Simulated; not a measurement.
# Re4Co4B4, PBE: a self-consistent calculation at fixed positions

Program: an electronic-structure code (development build), plane waves with its own PAW datasets. The cell is disordered. It was generated, and needn't be a real material.

## Input

Lengths are in Å, energies in eV and positions fractional. Keys for the starting density, mixing and convergence are left out.

```yaml
crystal:
  lattice:
    - [5.02326, 0.28135, 0.859479]
    - [1.06196, 4.50351, -0.501962]
    - [-0.072064, 0.138839, 6.054494]
  atoms:
    - { symbol: Re, position: [0.697679, 0.725465, 0.724998] }
    - { symbol: Re, position: [0.375768, 0.259017, 0.728178] }
    - { symbol: Re, position: [0.884436, 0.182834, 0.80881] }
    - { symbol: Re, position: [0.069899, 0.341243, 0.419371] }
    - { symbol: Co, position: [0.163938, 0.80628, 0.252672] }
    - { symbol: Co, position: [0.84512, 0.569776, 0.123293] }
    - { symbol: Co, position: [0.256554, 0.754713, 0.605597] }
    - { symbol: Co, position: [0.558863, 0.367144, 0.35493] }
    - { symbol: B, position: [0.821485, 0.015989, 0.134406] }
    - { symbol: B, position: [0.560649, 0.916063, 0.398684] }
    - { symbol: B, position: [0.279435, 0.882335, 0.930795] }
    - { symbol: B, position: [0.502487, 0.088999, 0.033072] }
kpoints:
  mp_grid: { grid: [4, 4, 3], shift: [0.0, 0.5, 0.0] }
magnetization:
  spin_polarized: false
scf:
  occupations: { method: fermi_dirac }
  lower_state_search: "off"
hamiltonian:
  pseudopotentials: { kind: paw }
  xc: pbe
basis:
  ecutwfc: 420
```

## Result

- Free energy: -64595.1518 eV per cell, -5382.9293 eV per atom (its zero depends on the PAW datasets)
- Energy extrapolated to zero smearing: -64594.9648 eV per cell
- Valence electrons: 140
- k-points at the start of the run: 24
- Spin: not polarised

Electrons near each atom are the smooth valence density's integral over a sphere (radii in Å: Re 1.40, Co 1.39, B 1.15). The spheres may overlap, only waves up to 11 Å⁻¹ are summed, and the values aren't ionic charges.

| Atom | Electrons |
|---|---|
| Re 1 | 14.07 |
| Re 2 | 14.10 |
| Re 3 | 14.18 |
| Re 4 | 13.89 |
| Co 5 | 17.20 |
| Co 6 | 17.16 |
| Co 7 | 17.71 |
| Co 8 | 17.41 |
| B 9 | 3.18 |
| B 10 | 2.79 |
| B 11 | 3.12 |
| B 12 | 3.09 |

Long-wave Fourier components of the smooth valence density, as its integral over the cell times exp(-iG·r), in electrons:

| h k l | d, Å | Re | Im |
|---|---|---|---|
| 0 0 1 | 5.925 | -16.9 | -1.20 |
| 1 0 0 | 4.841 | 5.13 | -3.70 |
| 0 1 0 | 4.453 | -14.3 | 5.16 |
| 1 0 1 | 4.151 | 10.2 | 11.3 |
| 1 1 0 | 3.855 | 11.7 | -5.17 |
| 0 1 -1 | 3.817 | 0.82 | -11.5 |
| 1 0 -1 | 3.445 | 9.15 | 29.3 |
| 0 1 1 | 3.348 | 9.22 | 15.7 |
| 1 1 1 | 3.280 | -9.66 | -12.3 |
| 1 1 -1 | 3.185 | -16.2 | 3.15 |
| 0 0 2 | 2.963 | -27.2 | -4.17 |
| 1 -1 0 | 2.900 | -9.94 | -21.1 |
| 1 -1 1 | 2.840 | -22.1 | 2.95 |
| 1 0 2 | 2.769 | -2.14 | -7.86 |

This state isn't known to be the ground state.
